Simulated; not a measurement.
# Re2Ta2O8H2, r2SCAN: a self-consistent calculation at fixed positions

Program: an electronic-structure code (development build), plane waves with its own PAW datasets. The cell is a known structure type with other elements put in, then strained and with its atoms displaced. It was generated, and needn't be a real material.

## Input

Lengths are in Å, energies in eV and positions fractional. Keys for the starting density, mixing and convergence are left out.

```yaml
crystal:
  lattice:
    - [4.001993, -0.018828, -0.019284]
    - [2.023621, -4.904097, 0.00099]
    - [0.027901, 0.011969, -5.510466]
  atoms:
    - { symbol: Re, position: [0.764359, 0.395471, 0.646489] }
    - { symbol: Re, position: [0.167624, 0.606687, 0.140574] }
    - { symbol: Ta, position: [0.462397, 0.006064, 0.8968] }
    - { symbol: Ta, position: [0.458888, 0.002781, 0.3982] }
    - { symbol: O, position: [0.69825, 0.111092, 0.646976] }
    - { symbol: O, position: [0.816492, 0.886543, 0.145911] }
    - { symbol: O, position: [0.033847, 0.311413, 0.429756] }
    - { symbol: O, position: [0.346176, 0.69008, 0.926861] }
    - { symbol: O, position: [0.583067, 0.316354, 0.426253] }
    - { symbol: O, position: [0.885652, 0.681363, 0.927304] }
    - { symbol: O, position: [0.201826, 0.180044, 0.15083] }
    - { symbol: O, position: [0.384051, 0.820487, 0.648603] }
    - { symbol: H, position: [0.045982, 0.329742, 0.139292] }
    - { symbol: H, position: [0.366297, 0.668166, 0.635247] }
kpoints:
  mp_grid: { grid: [5, 4, 3], shift: [0.5, 0.0, 0.0] }
magnetization:
  spin_polarized: false
scf:
  occupations: { method: cold, width: 0.1067 }
  lower_state_search: "off"
hamiltonian:
  pseudopotentials: { kind: paw }
  xc: r2scan
basis:
  ecutwfc: 500
```

## Result

- Free energy: -46181.2606 eV per cell, -3298.6615 eV per atom (its zero depends on the PAW datasets)
- Energy extrapolated to zero smearing: -46181.2594 eV per cell
- Valence electrons: 106
- k-points at the start of the run: 31
- Spin: not polarised

Electrons near each atom are the smooth valence density's integral over a sphere (radii in Å: Re 1.40, Ta 1.40, O 0.95, H 0.66). The spheres may overlap, only waves up to 11 Å⁻¹ are summed, and the values aren't ionic charges.

| Atom | Electrons |
|---|---|
| Re 1 | 17.54 |
| Re 2 | 17.62 |
| Ta 3 | 13.72 |
| Ta 4 | 13.81 |
| O 5 | 6.49 |
| O 6 | 6.51 |
| O 7 | 6.55 |
| O 8 | 6.57 |
| O 9 | 6.53 |
| O 10 | 6.50 |
| O 11 | 6.63 |
| O 12 | 6.56 |
| H 13 | 1.73 |
| H 14 | 1.58 |

Long-wave Fourier components of the smooth valence density, as its integral over the cell times exp(-iG·r), in electrons:

| h k l | d, Å | Re | Im |
|---|---|---|---|
| 0 0 1 | 5.510 | 0.23 | 0.40 |
| 0 1 0 | 4.894 | 4.65 | -0.41 |
| 1 1 0 | 3.716 | -9.12 | -1.79 |
| 1 0 0 | 3.692 | -9.93 | -1.68 |
| 0 1 -1 | 3.667 | 0.88 | 21.7 |
| 0 1 1 | 3.651 | -1.41 | 21.2 |
| 1 1 1 | 3.092 | 4.19 | 21.0 |
| 1 0 1 | 3.083 | -4.59 | -21.4 |
| 1 1 -1 | 3.070 | -19.8 | 3.35 |
| 1 0 -1 | 3.052 | 20.3 | -2.44 |
| 0 0 2 | 2.755 | 5.06 | -6.81 |
| 1 2 0 | 2.541 | -23.9 | 1.06 |
| 1 -1 0 | 2.517 | -23.1 | 0.04 |
| 0 2 0 | 2.447 | -1.70 | -0.58 |

This state isn't known to be the ground state.
